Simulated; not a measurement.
# Rh4K2Ge4, LDA with spin-orbit coupling: a self-consistent calculation at fixed positions

Program: an electronic-structure code (development build), plane waves with its own PAW datasets. The cell is a known structure type with other elements put in, then strained and with its atoms displaced. It was generated, and needn't be a real material.

## Input

Lengths are in Å, energies in eV and positions fractional. Keys for the starting density, mixing and convergence are left out.

```yaml
crystal:
  lattice:
    - [-0.06073, 5.284892, 3.436324]
    - [0.048113, -5.293586, 3.449968]
    - [5.936585, -0.057446, -3.454387]
  atoms:
    - { symbol: Rh, position: [0.345839, 0.352668, 0.712896] }
    - { symbol: Rh, position: [0.634273, 0.626822, 0.261586] }
    - { symbol: Rh, position: [0.394072, 0.893046, 0.781851] }
    - { symbol: Rh, position: [0.110076, 0.603644, 0.228153] }
    - { symbol: K, position: [0.989356, 0.981104, 0.989166] }
    - { symbol: K, position: [0.719744, 0.237155, 0.491915] }
    - { symbol: Ge, position: [0.328788, 0.665401, 0.009518] }
    - { symbol: Ge, position: [0.679964, 0.356584, 0.002973] }
    - { symbol: Ge, position: [0.385124, 0.565709, 0.480455] }
    - { symbol: Ge, position: [0.081364, 0.920758, 0.517816] }
kpoints:
  mp_grid: { grid: [4, 4, 3], shift: [0.0, 0.0, 0.5] }
magnetization:
  noncollinear: true
  spin_orbit: true
scf:
  occupations: { method: fermi_dirac, width: 0.0113 }
hamiltonian:
  pseudopotentials: { kind: paw_fr }
  xc: lda
basis:
  ecutwfc: 420
```

## Result

- Free energy: -44980.4260 eV per cell, -4498.0426 eV per atom (its zero depends on the PAW datasets)
- Energy extrapolated to zero smearing: -44980.4250 eV per cell
- Valence electrons: 142
- k-points at the start of the run: 26
- Spin: spinor wavefunctions, with every site's spin moment under 0.01 μB

Electrons near each atom are the smooth valence density's integral over a sphere (radii in Å: Rh 1.40, K 1.40, Ge 1.40). The spheres may overlap, only waves up to 11 Å⁻¹ are summed, and the values aren't ionic charges.

| Atom | Electrons |
|---|---|
| Rh 1 | 16.46 |
| Rh 2 | 16.48 |
| Rh 3 | 16.38 |
| Rh 4 | 16.62 |
| K 5 | 7.86 |
| K 6 | 7.87 |
| Ge 7 | 13.34 |
| Ge 8 | 13.44 |
| Ge 9 | 13.41 |
| Ge 10 | 13.35 |

Long-wave Fourier components of the smooth valence density, as its integral over the cell times exp(-iG·r), in electrons:

| h k l | d, Å | Re | Im |
|---|---|---|---|
| 0 0 1 | 5.929 | 0.62 | -1.51 |
| 1 -1 0 | 5.288 | -0.08 | -0.28 |
| 1 0 -1 | 5.214 | -23.7 | 23.8 |
| 0 1 0 | 5.211 | -25.4 | 21.9 |
| 0 1 -1 | 5.178 | -24.6 | -24.3 |
| 1 0 0 | 5.155 | -21.6 | -25.3 |
| 1 -1 -1 | 3.988 | -19.1 | -1.81 |
| 1 -1 1 | 3.907 | -15.1 | 0.32 |
| 1 1 -1 | 3.443 | 0.06 | -4.28 |
| 1 0 -2 | 3.282 | 15.2 | 14.7 |
| 0 1 1 | 3.275 | 13.6 | 24.0 |
| 0 1 -2 | 3.250 | 13.5 | -13.8 |
| 1 0 1 | 3.238 | 14.5 | -7.50 |
| 1 -2 0 | 3.049 | 10.4 | -9.23 |

This state isn't known to be the ground state.
